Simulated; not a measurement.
# Mn2Co2, PBE: a self-consistent calculation at fixed positions

Program: an electronic-structure code (development build), plane waves with its own PAW datasets. The cell is a known structure type with other elements put in, at an estimated volume. It was generated, and needn't be a real material.

## Input

Lengths are in Å, energies in eV and positions fractional. Keys for the starting density, mixing and convergence are left out.

```yaml
crystal:
  lattice:
    - [0.0, 2.88266319, 2.88266319]
    - [2.88266319, 0.0, 2.88266319]
    - [2.88266319, 2.88266319, 0.0]
  atoms:
    - { symbol: Mn, position: [0.0, 0.0, 0.0], spin: 3.18, spin_axis: [-0.55981, 0.43547, 0.70497] }
    - { symbol: Co, position: [0.25, 0.25, 0.25], spin: 2.12, spin_axis: [-0.08375, 0.79137, 0.60557] }
    - { symbol: Mn, position: [0.5, 0.5, 0.5], spin: 3.18, spin_axis: [-0.34434, 0.91387, -0.21513] }
    - { symbol: Co, position: [0.75, 0.75, 0.75], spin: 2.12, spin_axis: [0.01599, 0.78217, 0.62286] }
kpoints:
  mp_grid: { grid: [5, 5, 5], shift: [0.0, 0.0, 0.0] }
magnetization:
  noncollinear: true
  spin_orbit: false
scf:
  occupations: { method: fermi_dirac, width: 0.1227 }
hamiltonian:
  pseudopotentials: { kind: paw }
  xc: pbe
basis:
  ecutwfc: 420
```

## Result

The moments were held by a constraint that the input above leaves out: spin_locking {"lock_directions": true}.

- Free energy: -18049.9848 eV per cell, -4512.4962 eV per atom (its zero depends on the PAW datasets)
- Energy extrapolated to zero smearing: -18049.8968 eV per cell
- Valence electrons: 64
- k-points at the start of the run: 14
- Spin: spinor wavefunctions
- Total spin moment of the cell: about (-2.7, 5.8, 2.9) μB

Electrons near each atom are the smooth valence density's integral over a sphere (radii in Å: Mn 1.40, Co 1.39). The spheres may overlap, only waves up to 11 Å⁻¹ are summed, and the values aren't ionic charges. The spin moments are the program's own, under a smooth weight round each atom that overlaps its neighbours', so an atom can show some of a neighbour's spin and they needn't add up to the total.

| Atom | Electrons | Spin moment (x, y, z), μB |
|---|---|---|
| Mn 1 | 14.64 | -1.52, 1.19, 1.92 |
| Co 2 | 16.82 | -0.14, 0.99, 0.73 |
| Mn 3 | 14.63 | -0.94, 2.50, -0.58 |
| Co 4 | 16.82 | -0.03, 0.97, 0.75 |

Long-wave Fourier components of the smooth valence density, as its integral over the cell times exp(-iG·r), in electrons:

| h k l | d, Å | Re | Im |
|---|---|---|---|
| 0 1 1 | 2.883 | -4.41 | 0.00 |
| 1 0 1 | 2.883 | -4.41 | 0.00 |
| 1 1 0 | 2.883 | -4.41 | 0.00 |
| 0 1 -1 | 2.038 | 34.5 | 0.00 |
| 1 0 -1 | 2.038 | 34.5 | 0.00 |
| 1 1 2 | 2.038 | 34.5 | 0.00 |
| 1 2 1 | 2.038 | 34.5 | 0.00 |
| 1 -1 0 | 2.038 | 34.5 | 0.00 |
| 2 1 1 | 2.038 | 34.5 | 0.00 |
| 0 0 2 | 1.664 | -3.86 | 0.00 |
| 0 2 0 | 1.664 | -3.86 | 0.00 |
| 2 0 0 | 1.664 | -3.86 | 0.00 |
| 2 2 2 | 1.664 | -3.86 | 0.00 |
| 0 2 2 | 1.441 | 23.2 | 0.00 |
